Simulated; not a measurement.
# Ca4Cd2As3, r2SCAN: a self-consistent calculation at fixed positions

Program: an electronic-structure code (development build), plane waves with its own PAW datasets. The cell is a crystal's, with a point defect. It was generated, and needn't be a real material.

## Input

Lengths are in Å, energies in eV and positions fractional. Keys for the starting density, mixing and convergence are left out.

```yaml
crystal:
  lattice:
    - [4.395498, -0.011251, -0.012365]
    - [2.219263, -8.371275, 0.022005]
    - [0.020459, 0.024392, -7.294232]
  atoms:
    - { symbol: Ca, position: [0.310581, 0.400562, 0.44445] }
    - { symbol: Ca, position: [0.70921, 0.600633, 0.93706] }
    - { symbol: Ca, position: [0.452984, 0.061474, 0.771843] }
    - { symbol: Ca, position: [0.535455, 0.935312, 0.273372] }
    - { symbol: Cd, position: [0.093676, 0.80702, 0.603335] }
    - { symbol: Cd, position: [0.908275, 0.198346, 0.110908] }
    - { symbol: As, position: [0.069751, 0.879131, 0.977924] }
    - { symbol: As, position: [0.33631, 0.364264, 0.996443] }
    - { symbol: As, position: [0.676668, 0.643592, 0.504701] }
kpoints:
  mp_grid: { grid: [4, 2, 3], shift: [0.0, 0.0, 0.0] }
magnetization:
  spin_polarized: false
scf:
  occupations: { method: fermi_dirac }
  lower_state_search: "off"
hamiltonian:
  pseudopotentials: { kind: paw }
  xc: r2scan
basis:
  ecutwfc: 500
```

## Result

- Free energy: -38424.1584 eV per cell, -4269.3509 eV per atom (its zero depends on the PAW datasets)
- Energy extrapolated to zero smearing: -38424.0975 eV per cell
- Valence electrons: 125
- k-points at the start of the run: 14
- Spin: not polarised

Electrons near each atom are the smooth valence density's integral over a sphere (radii in Å: Ca 1.40, Cd 1.40, As 1.40). The spheres may overlap, only waves up to 11 Å⁻¹ are summed, and the values aren't ionic charges.

| Atom | Electrons |
|---|---|
| Ca 1 | 8.30 |
| Ca 2 | 8.34 |
| Ca 3 | 8.38 |
| Ca 4 | 8.37 |
| Cd 5 | 18.79 |
| Cd 6 | 18.74 |
| As 7 | 14.11 |
| As 8 | 14.09 |
| As 9 | 14.12 |

Long-wave Fourier components of the smooth valence density, as its integral over the cell times exp(-iG·r), in electrons:

| h k l | d, Å | Re | Im |
|---|---|---|---|
| 0 1 0 | 8.365 | 6.86 | 10.3 |
| 0 0 1 | 7.294 | 13.0 | 2.30 |
| 0 1 -1 | 5.516 | 27.7 | -30.1 |
| 0 1 1 | 5.479 | -10.9 | -28.5 |
| 1 1 0 | 4.256 | 10.3 | 3.41 |
| 1 0 0 | 4.246 | 8.42 | -5.02 |
| 0 2 0 | 4.183 | -14.4 | 13.3 |
| 1 1 1 | 3.682 | 1.51 | 0.08 |
| 1 0 1 | 3.681 | 19.6 | -0.20 |
| 1 1 -1 | 3.670 | 19.7 | -1.06 |
| 1 0 -1 | 3.658 | 0.02 | -1.89 |
| 0 0 2 | 3.647 | 37.5 | -13.9 |
| 0 2 -1 | 3.639 | 1.23 | 4.92 |
| 0 2 1 | 3.618 | 1.39 | 7.31 |

This state isn't known to be the ground state.
